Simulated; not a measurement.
# N5La3V2, PBE: a self-consistent calculation at fixed positions

Program: an electronic-structure code (development build), plane waves with its own PAW datasets. The cell is a crystal's, with a point defect. It was generated, and needn't be a real material.

## Input

Lengths are in Å, energies in eV and positions fractional. Keys for the starting density, mixing and convergence are left out.

```yaml
crystal:
  lattice:
    - [-0.086123, 4.101126, 0.01876]
    - [3.96098, -0.086123, -0.070661]
    - [2.120323, 1.958945, -10.386849]
  atoms:
    - { symbol: "N", position: [0.919658, 0.447896, 0.170019] }
    - { symbol: "N", position: [0.42832, 0.961452, 0.166967] }
    - { symbol: "N", position: [0.079249, 0.565394, 0.81427] }
    - { symbol: La, position: [0.039936, 0.019543, 0.993465] }
    - { symbol: V, position: [0.336186, 0.375498, 0.21293] }
    - { symbol: V, position: [0.586616, 0.621554, 0.806193] }
    - { symbol: "N", position: [0.280736, 0.302431, 0.389314] }
    - { symbol: "N", position: [0.707073, 0.695995, 0.601209] }
    - { symbol: La, position: [0.791928, 0.862068, 0.373033] }
    - { symbol: La, position: [0.172179, 0.166205, 0.625095] }
kpoints:
  mp_grid: { grid: [5, 5, 2], shift: [0.5, 0.0, 0.5] }
magnetization:
  spin_polarized: false
scf:
  occupations: { method: fermi_dirac }
  lower_state_search: "off"
hamiltonian:
  pseudopotentials: { kind: paw }
  xc: pbe
basis:
  ecutwfc: 420
```

## Result

- Free energy: -26505.0268 eV per cell, -2650.5027 eV per atom (its zero depends on the PAW datasets)
- Energy extrapolated to zero smearing: -26504.9047 eV per cell
- Valence electrons: 84
- k-points at the start of the run: 25
- Spin: not polarised

Electrons near each atom are the smooth valence density's integral over a sphere (radii in Å: N 1.02, La 1.40, V 1.40). The spheres may overlap, only waves up to 11 Å⁻¹ are summed, and the values aren't ionic charges.

| Atom | Electrons |
|---|---|
| N 1 | 4.79 |
| N 2 | 4.79 |
| N 3 | 4.77 |
| La 4 | 8.20 |
| V 5 | 13.24 |
| V 6 | 12.19 |
| N 7 | 4.85 |
| N 8 | 4.70 |
| La 9 | 8.25 |
| La 10 | 8.21 |

Long-wave Fourier components of the smooth valence density, as its integral over the cell times exp(-iG·r), in electrons:

| h k l | d, Å | Re | Im |
|---|---|---|---|
| 0 0 1 | 10.356 | 2.16 | -4.32 |
| 0 0 2 | 5.178 | -16.4 | -1.52 |
| 1 0 0 | 4.027 | -1.64 | -6.12 |
| 1 0 1 | 4.014 | -6.58 | -1.50 |
| 0 1 1 | 3.912 | -14.9 | -2.92 |
| 0 1 0 | 3.861 | -7.65 | -0.19 |
| 1 0 -1 | 3.537 | 9.33 | -3.58 |
| 1 0 2 | 3.512 | 5.11 | 2.69 |
| 0 1 2 | 3.486 | 8.17 | -3.08 |
| 0 0 3 | 3.452 | -9.76 | 2.44 |
| 0 1 -1 | 3.382 | 10.3 | 4.17 |
| 1 0 -2 | 2.925 | 15.4 | 4.03 |
| 0 1 3 | 2.913 | 23.8 | -3.96 |
| 1 -1 0 | 2.909 | 23.6 | 3.95 |

This state isn't known to be the ground state.
